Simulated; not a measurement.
# CdSi, a composed functional: a self-consistent calculation at fixed positions

Program: an electronic-structure code (development build), plane waves with its own PAW datasets. The cell is a known structure type with other elements put in, then strained and with its atoms displaced. It was generated, and needn't be a real material.

## Input

Lengths are in Å, energies in eV and positions fractional. Keys for the starting density, mixing and convergence are left out.

```yaml
crystal:
  lattice:
    - [0.051668, 2.837285, 2.846896]
    - [2.838009, 0.016093, 2.882471]
    - [2.882912, 2.917764, -0.028811]
  atoms:
    - { symbol: Cd, position: [0.014404, 0.96905, 0.074652] }
    - { symbol: Si, position: [0.498982, 0.477682, 0.50622] }
kpoints:
  mp_grid: { grid: [4, 4, 3], shift: [0, 0, 0] }
magnetization:
  spin_polarized: false
scf:
  occupations: { method: fermi_dirac }
hamiltonian:
  pseudopotentials: { kind: paw }
  xc: { preset: r2scan0, exx: 0.12 }
basis:
  ecutwfc: 500
```

## Result

The hybrid ran on the mesh above. Its free energy and density were then corrected to a 6×6×5 mesh, by adding the change that an r2SCAN run showed between the two meshes.

- Free energy: -8905.4768 eV per cell, -4452.7384 eV per atom (its zero depends on the PAW datasets)
- Valence electrons: 24
- k-points at the start of the run: 26
- Spin: not polarised

Electrons near each atom are the smooth valence density's integral over a sphere (radii in Å: Cd 1.40, Si 1.40). The spheres may overlap, only waves up to 11 Å⁻¹ are summed, and the values aren't ionic charges.

| Atom | Electrons |
|---|---|
| Cd 1 | 18.75 |
| Si 2 | 2.94 |

Long-wave Fourier components of the smooth valence density, as its integral over the cell times exp(-iG·r), in electrons:

| h k l | d, Å | Re | Im |
|---|---|---|---|
| 0 0 1 | 3.362 | 11.5 | -6.49 |
| 1 1 1 | 3.318 | 12.1 | -5.28 |
| 0 1 0 | 3.292 | 12.7 | 2.57 |
| 1 0 0 | 3.239 | 12.8 | -1.29 |
| 1 1 0 | 2.878 | 13.8 | 1.48 |
| 1 0 1 | 2.868 | 11.8 | -6.95 |
| 0 1 1 | 2.833 | 13.2 | -3.43 |
| 0 1 -1 | 2.055 | 7.56 | 5.89 |
| 1 1 2 | 2.051 | 6.44 | -7.04 |
| 1 2 1 | 2.022 | 9.26 | -1.58 |
| 1 0 -1 | 2.016 | 8.70 | 3.45 |
| 2 1 1 | 2.009 | 8.38 | -4.09 |
| 1 -1 0 | 1.982 | 8.77 | -2.57 |
| 1 0 2 | 1.755 | 4.11 | -6.65 |

This state isn't known to be the ground state.
